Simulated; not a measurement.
# Cl12Hf2Mn2, r2SCAN: a self-consistent calculation at fixed positions

Program: an electronic-structure code (development build), plane waves with its own PAW datasets. The cell is a known structure type with other elements put in, then strained and with its atoms displaced. It was generated, and needn't be a real material.

## Input

Lengths are in Å, energies in eV and positions fractional. Keys for the starting density, mixing and convergence are left out.

```yaml
crystal:
  lattice:
    - [2.961624, 5.298174, -0.026182]
    - [-3.322858, 5.506733, -0.155615]
    - [0.243002, -0.197057, 12.173131]
  atoms:
    - { symbol: Cl, position: [0.32767, 0.996081, 0.663006] }
    - { symbol: Cl, position: [0.737658, 0.320297, 0.620029] }
    - { symbol: Cl, position: [0.976611, 0.662943, 0.622612] }
    - { symbol: Cl, position: [0.695484, 0.974082, 0.902434] }
    - { symbol: Cl, position: [0.986437, 0.340731, 0.846779] }
    - { symbol: Cl, position: [0.289117, 0.697008, 0.882532] }
    - { symbol: Cl, position: [0.659643, 0.072418, 0.391194] }
    - { symbol: Cl, position: [0.314262, 0.622914, 0.365264] }
    - { symbol: Cl, position: [0.995735, 0.308791, 0.371752] }
    - { symbol: Cl, position: [0.33125, 0.04904, 0.11507] }
    - { symbol: Cl, position: [0.074822, 0.61273, 0.124599] }
    - { symbol: Cl, position: [0.677925, 0.325301, 0.134995] }
    - { symbol: Hf, position: [0.637361, 0.726837, 0.741802] }
    - { symbol: Hf, position: [0.34947, 0.315919, 0.270263] }
    - { symbol: Mn, position: [0.990776, 0.954316, 0.741961] }
    - { symbol: Mn, position: [0.008143, 0.931934, 0.238824] }
kpoints:
  mp_grid: { grid: [4, 3, 2], shift: [0.5, 0.5, 0.0] }
magnetization:
  spin_polarized: false
scf:
  occupations: { method: fermi_dirac, width: 0.1403 }
  lower_state_search: "off"
hamiltonian:
  pseudopotentials: { kind: paw }
  xc: r2scan
basis:
  ecutwfc: 500
```

## Result

- Free energy: -52295.4121 eV per cell, -3268.4633 eV per atom (its zero depends on the PAW datasets)
- Energy extrapolated to zero smearing: -52295.0714 eV per cell
- Valence electrons: 166
- k-points at the start of the run: 12
- Spin: not polarised

Electrons near each atom are the smooth valence density's integral over a sphere (radii in Å: Cl 1.28, Hf 1.40, Mn 1.40). The spheres may overlap, only waves up to 11 Å⁻¹ are summed, and the values aren't ionic charges.

| Atom | Electrons |
|---|---|
| Cl 1 | 6.53 |
| Cl 2 | 6.20 |
| Cl 3 | 6.30 |
| Cl 4 | 6.16 |
| Cl 5 | 6.20 |
| Cl 6 | 6.16 |
| Cl 7 | 6.30 |
| Cl 8 | 6.43 |
| Cl 9 | 6.23 |
| Cl 10 | 6.20 |
| Cl 11 | 6.25 |
| Cl 12 | 6.19 |
| Hf 13 | 24.06 |
| Hf 14 | 24.11 |
| Mn 15 | 14.11 |
| Mn 16 | 13.95 |

Long-wave Fourier components of the smooth valence density, as its integral over the cell times exp(-iG·r), in electrons:

| h k l | d, Å | Re | Im |
|---|---|---|---|
| 0 0 1 | 12.161 | -2.98 | 0.78 |
| 0 0 2 | 6.080 | -72.8 | 0.11 |
| 0 1 0 | 5.582 | 10.5 | 4.95 |
| 1 1 0 | 5.391 | -0.12 | 12.9 |
| 1 0 0 | 5.272 | 3.59 | -1.79 |
| 0 1 -1 | 5.173 | 48.1 | -4.68 |
| 1 1 -1 | 4.987 | -40.6 | 5.75 |
| 0 1 1 | 4.978 | -40.9 | 13.9 |
| 1 1 1 | 4.873 | 41.0 | -6.41 |
| 1 0 1 | 4.869 | -36.2 | -0.63 |
| 1 0 -1 | 4.807 | 37.5 | -4.61 |
| 0 1 -2 | 4.220 | -16.1 | -5.39 |
| 1 1 -2 | 4.098 | 9.07 | -4.50 |
| 0 0 3 | 4.054 | 11.7 | -4.31 |

This state isn't known to be the ground state.
